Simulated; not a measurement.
# S6P2Ag2, PBE: a self-consistent calculation at fixed positions

Program: an electronic-structure code (development build), plane waves with its own PAW datasets. The cell is a slab in vacuum. It was generated, and needn't be a real material.

## Input

Lengths are in Å, energies in eV and positions fractional. Keys for the starting density, mixing and convergence are left out.

```yaml
crystal:
  lattice:
    - [6.573296, 0.0, 0.0]
    - [-0.513982, -6.581554, 0.0]
    - [0.0, 0.0, 13.13301]
  atoms:
    - { symbol: S, position: [0.479937, 0.875363, 0.235248] }
    - { symbol: S, position: [0.987438, 0.636234, 0.136932] }
    - { symbol: P, position: [0.551635, 0.133163, 0.16201] }
    - { symbol: P, position: [0.921667, 0.38182, 0.20834] }
    - { symbol: S, position: [0.621394, 0.373608, 0.263134] }
    - { symbol: S, position: [0.857639, 0.152895, 0.098159] }
    - { symbol: S, position: [0.362218, 0.214917, 0.058786] }
    - { symbol: S, position: [0.10953, 0.303006, 0.313224] }
    - { symbol: Ag, position: [0.386535, 0.618977, 0.083458] }
    - { symbol: Ag, position: [0.085782, 0.900502, 0.284327] }
kpoints:
  mp_grid: { grid: [3, 3, 1], shift: [0.0, 0.5, 0.0] }
magnetization:
  spin_polarized: false
scf:
  occupations: { method: fermi_dirac }
  lower_state_search: "off"
hamiltonian:
  pseudopotentials: { kind: paw }
  xc: pbe
basis:
  ecutwfc: 420
```

## Result

- Free energy: -22105.3443 eV per cell, -2210.5344 eV per atom (its zero depends on the PAW datasets)
- Energy extrapolated to zero smearing: -22105.3442 eV per cell
- Valence electrons: 84
- k-points at the start of the run: 5
- Spin: not polarised

Electrons near each atom are the smooth valence density's integral over a sphere (radii in Å: S 1.32, P 1.39, Ag 1.40). The spheres may overlap, only waves up to 11 Å⁻¹ are summed, and the values aren't ionic charges.

| Atom | Electrons |
|---|---|
| S 1 | 5.47 |
| S 2 | 5.52 |
| P 3 | 5.66 |
| P 4 | 5.80 |
| S 5 | 5.54 |
| S 6 | 5.46 |
| S 7 | 5.49 |
| S 8 | 5.49 |
| Ag 9 | 17.85 |
| Ag 10 | 17.86 |

Long-wave Fourier components of the smooth valence density, as the integral over the cell of the density times exp(-iG·r), in electrons:

| h k l | d, Å | Re | Im |
|---|---|---|---|
| 0 0 1 | 13.133 | 27.4 | -62.4 |
| 0 1 0 | 6.582 | 0.14 | 6.04 |
| 0 0 2 | 6.566 | -21.1 | -22.9 |
| 1 0 0 | 6.553 | 1.68 | -16.9 |
| 0 1 1 | 5.884 | -5.48 | -1.95 |
| 0 1 -1 | 5.884 | -15.8 | 7.63 |
| 1 0 1 | 5.864 | -24.4 | -13.3 |
| 1 0 -1 | 5.864 | -3.71 | 1.49 |
| 1 -1 0 | 4.836 | -0.95 | -0.02 |
| 0 1 2 | 4.649 | -10.1 | 10.4 |
| 0 1 -2 | 4.649 | -17.1 | -14.7 |
| 1 0 2 | 4.639 | -17.7 | 13.8 |
| 1 0 -2 | 4.639 | -14.9 | -16.3 |
| 1 -1 1 | 4.538 | -9.13 | 14.4 |

This state isn't known to be the ground state.
